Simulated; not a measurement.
# S4Tl2Pt2, a composed functional +U: a self-consistent calculation at fixed positions

Program: an electronic-structure code (development build), plane waves with its own PAW datasets. The cell is a known structure type with other elements put in, at an estimated volume. It was generated, and needn't be a real material.

## Input

Lengths are in Å, energies in eV and positions fractional. Keys for the starting density, mixing and convergence are left out.

```yaml
crystal:
  lattice:
    - [0.0, 5.684115, 0.0]
    - [5.684115, 0.0, 0.0]
    - [2.842058, 2.842058, -5.652504]
  atoms:
    - { symbol: S, position: [0.375, 0.355, 0.75] }
    - { symbol: S, position: [0.645, 0.125, 0.25] }
    - { symbol: S, position: [0.875, 0.895, 0.75] }
    - { symbol: S, position: [0.105, 0.625, 0.25] }
    - { symbol: Tl, position: [0.5, 0.5, 0.0] }
    - { symbol: Tl, position: [0.25, 0.75, 0.5] }
    - { symbol: Pt, position: [0.0, 0.0, 0.0] }
    - { symbol: Pt, position: [0.75, 0.25, 0.5] }
kpoints:
  mp_grid: { grid: [4, 4, 3], shift: [0.0, 0.0, 0.5] }
magnetization:
  spin_polarized: false
scf:
  occupations: { method: fermi_dirac }
  lower_state_search: "off"
hamiltonian:
  pseudopotentials: { kind: paw }
  xc: { exchange: { rpw86: 0.88, rpbe: 0.12 }, correlation: vwn5 }
  hubbard:
    projectors: all-electron-ortho-atomic
    sites: [{ species: Pt, l: d, u_eff: 2.94 }]
basis:
  ecutwfc: 420
```

## Result

- Free energy: -52327.0619 eV per cell, -6540.8827 eV per atom (its zero depends on the PAW datasets)
- Energy extrapolated to zero smearing: -52326.9941 eV per cell
- Valence electrons: 86
- k-points at the start of the run: 17
- Spin: not polarised

Electrons near each atom are the smooth valence density's integral over a sphere (radii in Å: S 1.32, Tl 1.40, Pt 1.40). The spheres may overlap, only waves up to 11 Å⁻¹ are summed, and the values aren't ionic charges.

| Atom | Electrons |
|---|---|
| S 1 | 5.49 |
| S 2 | 5.49 |
| S 3 | 5.49 |
| S 4 | 5.49 |
| Tl 5 | 11.42 |
| Tl 6 | 11.42 |
| Pt 7 | 17.10 |
| Pt 8 | 17.10 |

Eigenvalues of the Hubbard occupation matrices (for one spin):

- Pt 7 5d: 0.86 0.88 0.89 0.96 0.96
- Pt 8 5d: 0.86 0.88 0.89 0.96 0.96

Long-wave Fourier components of the smooth valence density, as its integral over the cell times exp(-iG·r), in electrons:

| h k l | d, Å | Re | Im |
|---|---|---|---|
| 0 1 1 | 5.078 | 5.69 | 5.69 |
| 1 0 1 | 5.078 | 5.69 | -5.69 |
| 0 1 0 | 5.078 | 5.69 | -5.69 |
| 1 0 0 | 5.078 | 5.69 | 5.69 |
| 1 1 0 | 3.276 | 38.6 | 11.9 |
| 1 1 2 | 3.276 | 38.6 | -11.9 |
| 1 -1 1 | 3.276 | 38.6 | 11.9 |
| 1 -1 -1 | 3.276 | 38.6 | -11.9 |
| 0 1 2 | 3.141 | 3.65 | -3.65 |
| 0 1 -1 | 3.141 | 3.65 | 3.65 |
| 1 0 2 | 3.141 | 3.65 | 3.65 |
| 1 0 -1 | 3.141 | 3.65 | -3.65 |
| 0 2 1 | 2.842 | 24.3 | 0.00 |
| 2 0 1 | 2.842 | 24.3 | 0.00 |

This state isn't known to be the ground state.
